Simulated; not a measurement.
# IrP, PBE: a self-consistent calculation at fixed positions

Program: an electronic-structure code (development build), plane waves with its own PAW datasets. The cell is a known structure type with other elements put in, at an estimated volume. It was generated, and needn't be a real material.

## Input

Lengths are in Å, energies in eV and positions fractional. Keys for the starting density, mixing and convergence are left out.

```yaml
crystal:
  lattice:
    - [0.0, 2.76180317, 2.76180317]
    - [2.76180317, 0.0, 2.76180317]
    - [2.76180317, 2.76180317, 0.0]
  atoms:
    - { symbol: Ir, position: [0.0, 0.0, 0.0], spin: 4.0 }
    - { symbol: P, position: [0.25, 0.25, 0.25] }
kpoints:
  mp_grid: { grid: [6, 6, 6], shift: [0.0, 0.0, 0.0] }
magnetization:
  spin_polarized: true
scf:
  occupations: { method: gaussian, width: 0.0447 }
hamiltonian:
  pseudopotentials: { kind: paw }
  xc: pbe
basis:
  ecutwfc: 420
```

## Result

- Free energy: -12691.3890 eV per cell, -6345.6945 eV per atom (its zero depends on the PAW datasets)
- Energy extrapolated to zero smearing: -12691.3882 eV per cell
- Valence electrons: 22
- k-points at the start of the run: 16
- Spin: collinear, with every site's spin moment under 0.01 μB

Electrons near each atom are the smooth valence density's integral over a sphere (radii in Å: Ir 1.40, P 1.39). The spheres may overlap, only waves up to 11 Å⁻¹ are summed, and the values aren't ionic charges.

| Atom | Electrons |
|---|---|
| Ir 1 | 15.96 |
| P 2 | 4.81 |

Long-wave Fourier components of the smooth valence density, as its integral over the cell times exp(-iG·r), in electrons:

| h k l | d, Å | Re | Im |
|---|---|---|---|
| 0 0 1 | 3.189 | 10.5 | -1.93 |
| 0 1 0 | 3.189 | 10.5 | -1.93 |
| 1 0 0 | 3.189 | 10.5 | -1.93 |
| 1 1 1 | 3.189 | 10.5 | 1.93 |
| 0 1 1 | 2.762 | 7.71 | 0.00 |
| 1 0 1 | 2.762 | 7.71 | 0.00 |
| 1 1 0 | 2.762 | 7.71 | 0.00 |
| 0 1 -1 | 1.953 | 5.69 | 0.00 |
| 1 0 -1 | 1.953 | 5.69 | 0.00 |
| 1 1 2 | 1.953 | 5.69 | 0.00 |
| 1 2 1 | 1.953 | 5.69 | 0.00 |
| 1 -1 0 | 1.953 | 5.69 | 0.00 |
| 2 1 1 | 1.953 | 5.69 | 0.00 |
| 0 1 2 | 1.665 | 3.82 | -0.14 |

This state isn't known to be the ground state.
